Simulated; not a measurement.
# Tb2Se2Ge2, HSE06: a self-consistent calculation at fixed positions

Program: an electronic-structure code (development build), plane waves with its own PAW datasets. The cell is a known structure type with other elements put in, at an estimated volume. It was generated, and needn't be a real material.

## Input

Lengths are in Å, energies in eV and positions fractional. Keys for the starting density, mixing and convergence are left out.

```yaml
crystal:
  lattice:
    - [0.0, 3.948882, 0.0]
    - [3.948882, 0.0, 0.0]
    - [1.974441, 1.974441, -8.520279]
  atoms:
    - { symbol: Tb, position: [0.1344, 0.1344, 0.7312], spin: 6.0 }
    - { symbol: Tb, position: [0.8656, 0.8656, 0.2688], spin: 6.0 }
    - { symbol: Se, position: [0.3135, 0.3135, 0.373] }
    - { symbol: Se, position: [0.6865, 0.6865, 0.627] }
    - { symbol: Ge, position: [0.5, 0.0, 0.0] }
    - { symbol: Ge, position: [0.0, 0.5, 0.0] }
kpoints:
  mp_grid: { grid: [3, 3, 1], shift: [0, 0, 0] }
magnetization:
  spin_polarized: true
scf:
  occupations: { method: methfessel_paxton, width: 0.0298 }
hamiltonian:
  pseudopotentials: { kind: paw }
  xc: hse06
basis:
  ecutwfc: 420
```

## Result

The hybrid ran on the mesh above. Its free energy and density were then corrected to a 5×5×2 mesh, by adding the change that a PBE run showed between the two meshes.

- Free energy: -39431.1135 eV per cell, -6571.8522 eV per atom (its zero depends on the PAW datasets)
- Valence electrons: 98
- k-points at the start of the run: 4
- Spin: collinear
- Total spin moment of the cell: about 12.2 μB

Electrons near each atom are the smooth valence density's integral over a sphere (radii in Å: Tb 1.40, Se 1.40, Ge 1.40). The spheres may overlap, only waves up to 11 Å⁻¹ are summed, and the values aren't ionic charges. The spin moments are the program's own, from other spheres that don't overlap.

| Atom | Electrons | Spin moment, μB |
|---|---|---|
| Tb 1 | 16.68 | 6.03 |
| Tb 2 | 16.68 | 6.03 |
| Se 3 | 15.13 | -0.07 |
| Se 4 | 15.13 | -0.07 |
| Ge 5 | 12.91 | -0.01 |
| Ge 6 | 12.91 | -0.01 |

Long-wave Fourier components of the smooth valence density, as its integral over the cell times exp(-iG·r), in electrons:

| h k l | d, Å | Re | Im |
|---|---|---|---|
| 0 0 1 | 8.520 | 1.13 | 0.00 |
| 0 0 2 | 4.260 | -5.68 | 0.00 |
| 0 1 0 | 3.847 | 8.19 | 0.00 |
| 0 1 1 | 3.847 | 8.19 | 0.00 |
| 1 0 0 | 3.847 | 8.19 | 0.00 |
| 1 0 1 | 3.847 | 8.19 | 0.00 |
| 0 1 2 | 3.242 | 1.52 | 0.00 |
| 0 1 -1 | 3.242 | 1.53 | 0.00 |
| 1 0 2 | 3.242 | 1.52 | 0.00 |
| 1 0 -1 | 3.242 | 1.53 | 0.00 |
| 0 0 3 | 2.840 | 41.4 | 0.00 |
| 1 1 1 | 2.792 | 23.8 | 0.00 |
| 1 -1 0 | 2.792 | 23.8 | 0.00 |
| 1 1 0 | 2.653 | -34.3 | 0.00 |

This state isn't known to be the ground state. A hybrid can settle in a wrong state on a partly filled d or f shell, so these values are doubtful.
